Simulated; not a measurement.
# Nd2Mg6, PBE: a self-consistent calculation at fixed positions

Program: an electronic-structure code (development build), plane waves with its own PAW datasets. The cell is disordered. It was generated, and needn't be a real material.

## Input

Lengths are in Å, energies in eV and positions fractional. Keys for the starting density, mixing and convergence are left out.

```yaml
crystal:
  lattice:
    - [6.494014, 0.544279, 0.269999]
    - [0.524014, 5.73905, -0.349016]
    - [0.31588, 1.425251, 5.567565]
  atoms:
    - { symbol: Nd, position: [0.274534, 0.732465, 0.530547] }
    - { symbol: Nd, position: [0.290733, 0.297709, 0.061088] }
    - { symbol: Mg, position: [0.485234, 0.769642, 0.005888] }
    - { symbol: Mg, position: [0.751727, 0.574326, 0.380462] }
    - { symbol: Mg, position: [0.8759, 0.09624, 0.269435] }
    - { symbol: Mg, position: [0.534604, 0.121968, 0.605694] }
    - { symbol: Mg, position: [0.078679, 0.258532, 0.595309] }
    - { symbol: Mg, position: [0.881015, 0.892014, 0.867286] }
kpoints:
  mp_grid: { grid: [3, 3, 3], shift: [0.0, 0.0, 0.5] }
magnetization:
  spin_polarized: false
scf:
  occupations: { method: fermi_dirac }
  lower_state_search: "off"
hamiltonian:
  pseudopotentials: { kind: paw }
  xc: pbe
basis:
  ecutwfc: 420
```

## Result

- Free energy: -26198.8770 eV per cell, -3274.8596 eV per atom (its zero depends on the PAW datasets)
- Energy extrapolated to zero smearing: -26198.1776 eV per cell
- Valence electrons: 88
- k-points at the start of the run: 14
- Spin: not polarised

Electrons near each atom are the smooth valence density's integral over a sphere (radii in Å: Nd 1.40, Mg 1.40). The spheres may overlap, only waves up to 11 Å⁻¹ are summed, and the values aren't ionic charges.

| Atom | Electrons |
|---|---|
| Nd 1 | 11.61 |
| Nd 2 | 11.57 |
| Mg 3 | 9.04 |
| Mg 4 | 8.91 |
| Mg 5 | 8.98 |
| Mg 6 | 9.03 |
| Mg 7 | 9.09 |
| Mg 8 | 8.94 |

Long-wave Fourier components of the smooth valence density, as its integral over the cell times exp(-iG·r), in electrons:

| h k l | d, Å | Re | Im |
|---|---|---|---|
| 1 0 0 | 6.403 | -1.40 | -4.21 |
| 0 0 1 | 5.627 | -7.63 | -0.13 |
| 0 1 0 | 5.599 | 8.78 | -1.27 |
| 1 1 0 | 4.575 | -2.19 | -1.63 |
| 1 0 1 | 4.418 | 1.27 | -2.55 |
| 0 1 1 | 4.374 | 1.37 | 10.5 |
| 1 0 -1 | 4.059 | -11.7 | 0.18 |
| 1 1 1 | 3.971 | -14.3 | 2.31 |
| 1 -1 0 | 3.929 | 8.05 | 14.6 |
| 0 1 -1 | 3.659 | 5.90 | -2.27 |
| 1 -1 -1 | 3.335 | 15.9 | 11.7 |
| 1 1 -1 | 3.239 | 3.45 | 11.4 |
| 2 0 0 | 3.202 | -1.68 | 12.4 |
| 1 -1 1 | 3.118 | 16.7 | 3.30 |

This state isn't known to be the ground state.
